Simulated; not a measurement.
# NaFeO2, a composed functional: a self-consistent calculation at fixed positions

Program: an electronic-structure code (development build), plane waves with its own PAW datasets. The cell is a known structure type with other elements put in, at an estimated volume. It was generated, and needn't be a real material.

## Input

Lengths are in Å, energies in eV and positions fractional. Keys for the starting density, mixing and convergence are left out.

```yaml
crystal:
  lattice:
    - [1.39591503, 2.41779535, 0.0]
    - [-1.39591503, 2.41779535, 0.0]
    - [0.0, -1.6118639, 5.15274758]
  atoms:
    - { symbol: Na, position: [0.0, 0.0, 0.0] }
    - { symbol: Fe, position: [0.5, 0.5, 0.5] }
    - { symbol: O, position: [0.228, 0.228, 0.684] }
    - { symbol: O, position: [0.772, 0.772, 0.316] }
kpoints:
  mp_grid: { grid: [7, 7, 4], shift: [0.5, 0.5, 0.0] }
magnetization:
  spin_polarized: false
scf:
  occupations: { method: cold, width: 0.129 }
  lower_state_search: "off"
hamiltonian:
  pseudopotentials: { kind: paw }
  xc: { exchange: rpw86, correlation: lyp }
basis:
  ecutwfc: 420
```

## Result

- Free energy: -7150.6362 eV per cell, -1787.6590 eV per atom (its zero depends on the PAW datasets)
- Energy extrapolated to zero smearing: -7150.6336 eV per cell
- Valence electrons: 37
- k-points at the start of the run: 60
- Spin: not polarised

Electrons near each atom are the smooth valence density's integral over a sphere (radii in Å: Na 1.40, Fe 1.40, O 0.95). The spheres may overlap, only waves up to 11 Å⁻¹ are summed, and the values aren't ionic charges.

| Atom | Electrons |
|---|---|
| Na 1 | 8.71 |
| Fe 2 | 17.60 |
| O 3 | 5.86 |
| O 4 | 5.86 |

Long-wave Fourier components of the smooth valence density, as its integral over the cell times exp(-iG·r), in electrons:

| h k l | d, Å | Re | Im |
|---|---|---|---|
| 0 0 1 | 5.153 | -10.5 | 0.00 |
| 0 0 2 | 2.576 | 11.0 | 0.00 |
| 0 1 0 | 2.389 | -2.83 | 0.00 |
| 1 0 0 | 2.389 | -2.83 | 0.00 |
| 1 1 -1 | 2.389 | -2.83 | 0.00 |
| 0 1 -1 | 2.308 | 8.41 | 0.00 |
| 1 0 -1 | 2.308 | 8.41 | 0.00 |
| 1 1 0 | 2.308 | 8.41 | 0.00 |
| 0 1 1 | 2.050 | 19.5 | 0.00 |
| 1 0 1 | 2.050 | 19.5 | 0.00 |
| 1 1 -2 | 2.050 | 19.5 | 0.00 |
| 0 1 -2 | 1.905 | 0.68 | 0.00 |
| 1 0 -2 | 1.905 | 0.68 | 0.00 |
| 1 1 1 | 1.905 | 0.68 | 0.00 |

This state isn't known to be the ground state.
